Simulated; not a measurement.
# MgSe, a composed functional with spin-orbit coupling: a self-consistent calculation at fixed positions

Program: an electronic-structure code (development build), plane waves with its own PAW datasets. The cell is strained, with displaced atoms. It was generated, and needn't be a real material.

## Input

Lengths are in Å, energies in eV and positions fractional. Keys for the starting density, mixing and convergence are left out.

```yaml
crystal:
  lattice:
    - [0.119974, 2.709517, 2.703552]
    - [2.734049, 0.030705, 2.79282]
    - [2.757785, 2.822521, 0.00697]
  atoms:
    - { symbol: Mg, position: [0.925627, 0.940963, 0.998621] }
    - { symbol: Se, position: [0.517133, 0.45211, 0.488562] }
kpoints:
  mp_grid: { grid: [4, 3, 3], shift: [0, 0, 0] }
magnetization:
  noncollinear: true
  spin_orbit: true
scf:
  occupations: { method: fermi_dirac }
hamiltonian:
  pseudopotentials: { kind: paw_fr }
  xc:
    exchange: pbe
    correlation: pbe
    exx: [{ coeff: 0.254, omega: 0.498 }, { coeff: 0.093 }]
basis:
  ecutwfc: 420
```

## Result

The hybrid ran on the mesh above. Its free energy and density were then corrected to a 6×6×6 mesh, by adding the change that a PBE run showed between the two meshes.

- Free energy: -7396.3395 eV per cell, -3698.1698 eV per atom (its zero depends on the PAW datasets)
- Valence electrons: 26
- k-points at the start of the run: 19
- Spin: spinor wavefunctions, with every site's spin moment under 0.01 μB

Electrons near each atom are the smooth valence density's integral over a sphere (radii in Å: Mg 1.40, Se 1.40). The spheres may overlap, only waves up to 11 Å⁻¹ are summed, and the values aren't ionic charges.

| Atom | Electrons |
|---|---|
| Mg 1 | 8.98 |
| Se 2 | 15.24 |

Long-wave Fourier components of the smooth valence density, as its integral over the cell times exp(-iG·r), in electrons:

| h k l | d, Å | Re | Im |
|---|---|---|---|
| 1 1 1 | 3.209 | -6.29 | 2.49 |
| 0 0 1 | 3.196 | -4.17 | -0.76 |
| 0 1 0 | 3.159 | -4.13 | -0.74 |
| 1 0 0 | 3.024 | -4.63 | 4.43 |
| 1 0 1 | 2.747 | 16.3 | 2.76 |
| 1 1 0 | 2.742 | 14.6 | 7.03 |
| 0 1 1 | 2.682 | 15.6 | 6.15 |
| 1 1 2 | 1.972 | 10.9 | 6.84 |
| 0 1 -1 | 1.972 | 12.7 | 3.75 |
| 1 2 1 | 1.954 | 8.32 | 9.37 |
| 2 1 1 | 1.911 | 8.68 | 6.59 |
| 1 0 -1 | 1.883 | 12.1 | 1.17 |
| 1 -1 0 | 1.869 | 12.1 | -2.32 |
| 1 0 2 | 1.687 | -1.87 | 2.11 |

This state isn't known to be the ground state.
